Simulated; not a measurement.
# Bi4Th2, r2SCAN: a self-consistent calculation at fixed positions

Program: an electronic-structure code (development build), plane waves with its own PAW datasets. The cell is strained, with displaced atoms. It was generated, and needn't be a real material.

## Input

Lengths are in Å, energies in eV and positions fractional. Keys for the starting density, mixing and convergence are left out.

```yaml
crystal:
  lattice:
    - [4.612132, -0.014329, 0.034587]
    - [-0.014329, 4.437835, 0.018304]
    - [0.071591, 0.037888, 9.388316]
  atoms:
    - { symbol: Bi, position: [0.942407, 0.034534, 0.015869] }
    - { symbol: Bi, position: [0.48353, 0.495173, 0.000645] }
    - { symbol: Bi, position: [0.500348, 0.974662, 0.669714] }
    - { symbol: Bi, position: [0.017645, 0.546096, 0.387846] }
    - { symbol: Th, position: [0.469345, 0.992131, 0.287511] }
    - { symbol: Th, position: [0.029081, 0.475633, 0.744862] }
kpoints:
  mp_grid: { grid: [4, 4, 2], shift: [0.5, 0.5, 0.0] }
magnetization:
  spin_polarized: false
scf:
  occupations: { method: fermi_dirac }
  lower_state_search: "off"
hamiltonian:
  pseudopotentials: { kind: paw }
  xc: r2scan
basis:
  ecutwfc: 500
```

## Result

- Free energy: -76136.6568 eV per cell, -12689.4428 eV per atom (its zero depends on the PAW datasets)
- Energy extrapolated to zero smearing: -76136.6088 eV per cell
- Valence electrons: 84
- k-points at the start of the run: 16
- Spin: not polarised

Electrons near each atom are the smooth valence density's integral over a sphere (radii in Å: Bi 1.40, Th 1.40). The spheres may overlap, only waves up to 11 Å⁻¹ are summed, and the values aren't ionic charges.

| Atom | Electrons |
|---|---|
| Bi 1 | 12.98 |
| Bi 2 | 12.98 |
| Bi 3 | 13.04 |
| Bi 4 | 13.05 |
| Th 5 | 8.45 |
| Th 6 | 8.51 |

Long-wave Fourier components of the smooth valence density, as the integral over the cell of the density times exp(-iG·r), in electrons:

| h k l | d, Å | Re | Im |
|---|---|---|---|
| 0 0 1 | 9.387 | 7.57 | 2.03 |
| 0 0 2 | 4.694 | 4.49 | 2.06 |
| 1 0 0 | 4.612 | -0.66 | -1.09 |
| 0 1 0 | 4.438 | 0.08 | 1.51 |
| 1 0 1 | 4.164 | -2.75 | -1.04 |
| 1 0 -1 | 4.114 | -1.89 | 8.64 |
| 0 1 1 | 4.025 | 2.62 | -3.01 |
| 0 1 -1 | 3.999 | -0.38 | -8.19 |
| 1 0 2 | 3.315 | 6.91 | 15.9 |
| 1 0 -2 | 3.265 | 2.90 | -8.65 |
| 0 1 2 | 3.238 | -7.55 | -16.7 |
| 0 1 -2 | 3.211 | -3.99 | 12.7 |
| 1 -1 0 | 3.208 | -9.34 | 5.97 |
| 1 1 0 | 3.187 | -7.59 | 3.44 |

This state isn't known to be the ground state.
